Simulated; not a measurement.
# Os3Er3Ga9, PBE: a self-consistent calculation at fixed positions

Program: an electronic-structure code (development build), plane waves with its own PAW datasets. The cell is a slab in vacuum. It was generated, and needn't be a real material.

## Input

Lengths are in Å, energies in eV and positions fractional. Keys for the starting density, mixing and convergence are left out.

```yaml
crystal:
  lattice:
    - [6.341198, 0.0, 0.0]
    - [0.191244, -9.023295, 0.0]
    - [0.0, 0.0, 17.144403]
  atoms:
    - { symbol: Os, position: [0.483162, 0.353398, 0.186865] }
    - { symbol: Os, position: [0.974232, 0.602746, 0.061375] }
    - { symbol: Os, position: [0.477473, 0.858335, 0.181301] }
    - { symbol: Er, position: [0.969782, 0.84542, 0.18429] }
    - { symbol: Er, position: [0.526369, 0.093711, 0.055193] }
    - { symbol: Er, position: [0.971038, 0.362029, 0.189473] }
    - { symbol: Ga, position: [0.031286, 0.089598, 0.046479] }
    - { symbol: Ga, position: [0.285265, 0.380038, 0.058153] }
    - { symbol: Ga, position: [0.271836, 0.113445, 0.211772] }
    - { symbol: Ga, position: [0.673991, 0.089108, 0.211443] }
    - { symbol: Ga, position: [0.708722, 0.418989, 0.053157] }
    - { symbol: Ga, position: [0.66958, 0.589767, 0.162439] }
    - { symbol: Ga, position: [0.683535, 0.809873, 0.064738] }
    - { symbol: Ga, position: [0.255236, 0.81934, 0.05186] }
    - { symbol: Ga, position: [0.264, 0.609976, 0.164829] }
kpoints:
  mp_grid: { grid: [3, 2, 1], shift: [0.5, 0.0, 0.0] }
magnetization:
  spin_polarized: false
scf:
  occupations: { method: fermi_dirac }
  lower_state_search: "off"
hamiltonian:
  pseudopotentials: { kind: paw }
  xc: pbe
basis:
  ecutwfc: 420
```

## Result

- Free energy: -104455.3668 eV per cell, -6963.6911 eV per atom (its zero depends on the PAW datasets)
- Energy extrapolated to zero smearing: -104454.4575 eV per cell
- Valence electrons: 231
- k-points at the start of the run: 4
- Spin: not polarised

Electrons near each atom are the smooth valence density's integral over a sphere (radii in Å: Os 1.40, Er 1.40, Ga 1.40). The spheres may overlap, only waves up to 11 Å⁻¹ are summed, and the values aren't ionic charges.

| Atom | Electrons |
|---|---|
| Os 1 | 14.82 |
| Os 2 | 14.87 |
| Os 3 | 14.89 |
| Er 4 | 20.07 |
| Er 5 | 20.09 |
| Er 6 | 20.02 |
| Ga 7 | 11.74 |
| Ga 8 | 12.01 |
| Ga 9 | 12.07 |
| Ga 10 | 12.15 |
| Ga 11 | 12.19 |
| Ga 12 | 12.45 |
| Ga 13 | 12.30 |
| Ga 14 | 12.02 |
| Ga 15 | 12.29 |

Long-wave Fourier components of the smooth valence density, as its integral over the cell times exp(-iG·r), in electrons:

| h k l | d, Å | Re | Im |
|---|---|---|---|
| 0 0 1 | 17.144 | 144 | -150 |
| 0 1 0 | 9.023 | 4.13 | 0.02 |
| 0 0 2 | 8.572 | -8.46 | -147 |
| 0 1 1 | 7.985 | -0.46 | 2.24 |
| 0 1 -1 | 7.985 | 0.72 | 5.81 |
| 1 0 0 | 6.340 | -7.93 | 3.18 |
| 0 1 2 | 6.215 | 7.73 | 10.2 |
| 0 1 -2 | 6.215 | -9.27 | -1.22 |
| 1 0 1 | 5.946 | -3.16 | 6.83 |
| 1 0 -1 | 5.946 | -7.97 | -2.44 |
| 0 0 3 | 5.715 | -55.4 | -39.5 |
| 1 1 0 | 5.240 | -18.3 | 8.60 |
| 1 -1 0 | 5.136 | -13.2 | -15.8 |
| 1 0 2 | 5.097 | 1.27 | 5.25 |

This state isn't known to be the ground state.
